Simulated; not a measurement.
# HfAu, r2SCAN: a self-consistent calculation at fixed positions

Program: an electronic-structure code (development build), plane waves with its own PAW datasets. The cell is a crystal's, with a point defect. It was generated, and needn't be a real material.

## Input

Lengths are in Å, energies in eV and positions fractional. Keys for the starting density, mixing and convergence are left out.

```yaml
crystal:
  lattice:
    - [-0.01153, 3.193603, -0.017265]
    - [3.241645, -0.01153, -0.132377]
    - [1.852813, 1.622045, -5.983885]
  atoms:
    - { symbol: Hf, position: [0.392019, 0.466762, 0.319461] }
    - { symbol: Au, position: [0.998652, 0.847745, 0.027652] }
kpoints:
  mp_grid: { grid: [6, 6, 3], shift: [0.0, 0.0, 0.0] }
magnetization:
  spin_polarized: false
scf:
  occupations: { method: methfessel_paxton, width: 0.2614 }
  lower_state_search: "off"
hamiltonian:
  pseudopotentials: { kind: paw }
  xc: r2scan
basis:
  ecutwfc: 500
```

## Result

- Free energy: -28894.1130 eV per cell, -14447.0565 eV per atom (its zero depends on the PAW datasets)
- Energy extrapolated to zero smearing: -28894.1145 eV per cell
- Valence electrons: 45
- k-points at the start of the run: 56
- Spin: not polarised

Electrons near each atom are the smooth valence density's integral over a sphere (radii in Å: Hf 1.40, Au 1.40). The spheres may overlap, only waves up to 11 Å⁻¹ are summed, and the values aren't ionic charges.

| Atom | Electrons |
|---|---|
| Hf 1 | 24.11 |
| Au 2 | 18.07 |

Long-wave Fourier components of the smooth valence density, as its integral over the cell times exp(-iG·r), in electrons:

| h k l | d, Å | Re | Im |
|---|---|---|---|
| 0 0 1 | 5.894 | 6.67 | -23.7 |
| 0 1 1 | 3.185 | 12.6 | 26.1 |
| 1 0 1 | 3.091 | 7.55 | 15.0 |
| 1 0 0 | 3.074 | -1.73 | -10.8 |
| 0 1 0 | 3.056 | -10.3 | 6.33 |
| 0 0 2 | 2.947 | -0.39 | 9.11 |
| 0 1 2 | 2.602 | 20.8 | -3.91 |
| 1 0 2 | 2.492 | 24.0 | -6.20 |
| 1 0 -1 | 2.465 | 22.9 | -4.82 |
| 0 1 -1 | 2.403 | 12.5 | -3.32 |
| 1 -1 0 | 2.281 | 17.4 | -0.69 |
| 1 1 1 | 2.263 | 12.0 | -6.36 |
| 1 -1 -1 | 2.163 | -4.73 | 2.63 |
| 1 1 2 | 2.160 | -6.78 | 4.42 |

This state isn't known to be the ground state.
